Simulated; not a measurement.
# Pd2F4, r2SCAN +U: a self-consistent calculation at fixed positions

Program: an electronic-structure code (development build), plane waves with its own PAW datasets. The cell is a known structure type with other elements put in, at an estimated volume. It was generated, and needn't be a real material.

## Input

Lengths are in Å, energies in eV and positions fractional. Keys for the starting density, mixing and convergence are left out.

```yaml
crystal:
  lattice:
    - [5.01553452, 0.0, 0.0]
    - [0.0, 5.01553452, 0.0]
    - [0.0, 0.0, 3.29697003]
  atoms:
    - { symbol: Pd, position: [0.0, 0.0, 0.0], spin: 2.0 }
    - { symbol: Pd, position: [0.5, 0.5, 0.5], spin: -2.0 }
    - { symbol: F, position: [0.304, 0.304, 0.0] }
    - { symbol: F, position: [0.696, 0.696, 0.0] }
    - { symbol: F, position: [0.804, 0.196, 0.5] }
    - { symbol: F, position: [0.196, 0.804, 0.5] }
kpoints:
  mp_grid: { grid: [4, 4, 6], shift: [0.0, 0.0, 0.5] }
magnetization:
  spin_polarized: true
scf:
  occupations: { method: fermi_dirac, width: 0.0212 }
hamiltonian:
  pseudopotentials: { kind: paw }
  xc: r2scan
  hubbard:
    projectors: all-electron-ortho-atomic
    sites: [{ species: Pd, l: d, u_eff: 1.3 }]
basis:
  ecutwfc: 500
```

## Result

- Free energy: -17206.7406 eV per cell, -2867.7901 eV per atom (its zero depends on the PAW datasets)
- Energy extrapolated to zero smearing: -17206.7406 eV per cell
- Valence electrons: 64
- k-points at the start of the run: 21
- Spin: collinear
- Total spin moment of the cell: about 0.0 μB

Electrons near each atom are the smooth valence density's integral over a sphere (radii in Å: Pd 1.40, F 0.96). The spheres may overlap, only waves up to 11 Å⁻¹ are summed, and the values aren't ionic charges. The spin moments are the program's own, from other spheres that don't overlap.

| Atom | Electrons | Spin moment, μB |
|---|---|---|
| Pd 1 | 16.93 | 1.39 |
| Pd 2 | 16.93 | -1.39 |
| F 3 | 6.73 | -0.07 |
| F 4 | 6.73 | -0.07 |
| F 5 | 6.73 | 0.07 |
| F 6 | 6.73 | 0.07 |

Long-wave Fourier components of the smooth valence density, as its integral over the cell times exp(-iG·r), in electrons:

| h k l | d, Å | Re | Im |
|---|---|---|---|
| 1 1 0 | 3.546 | 28.2 | 0.00 |
| 1 -1 0 | 3.546 | 28.2 | 0.00 |
| 0 1 1 | 2.755 | 14.6 | 0.00 |
| 0 1 -1 | 2.755 | 14.6 | 0.00 |
| 1 0 1 | 2.755 | 14.6 | 0.00 |
| 1 0 -1 | 2.755 | 14.6 | 0.00 |
| 0 2 0 | 2.508 | 4.52 | 0.00 |
| 2 0 0 | 2.508 | 4.52 | 0.00 |
| 1 1 1 | 2.415 | -16.9 | 0.00 |
| 1 1 -1 | 2.415 | -16.9 | 0.00 |
| 1 -1 1 | 2.415 | 16.9 | 0.00 |
| 1 -1 -1 | 2.415 | 16.9 | 0.00 |
| 1 2 0 | 2.243 | 10.6 | 0.00 |
| 1 -2 0 | 2.243 | -10.6 | 0.00 |

This state isn't known to be the ground state.
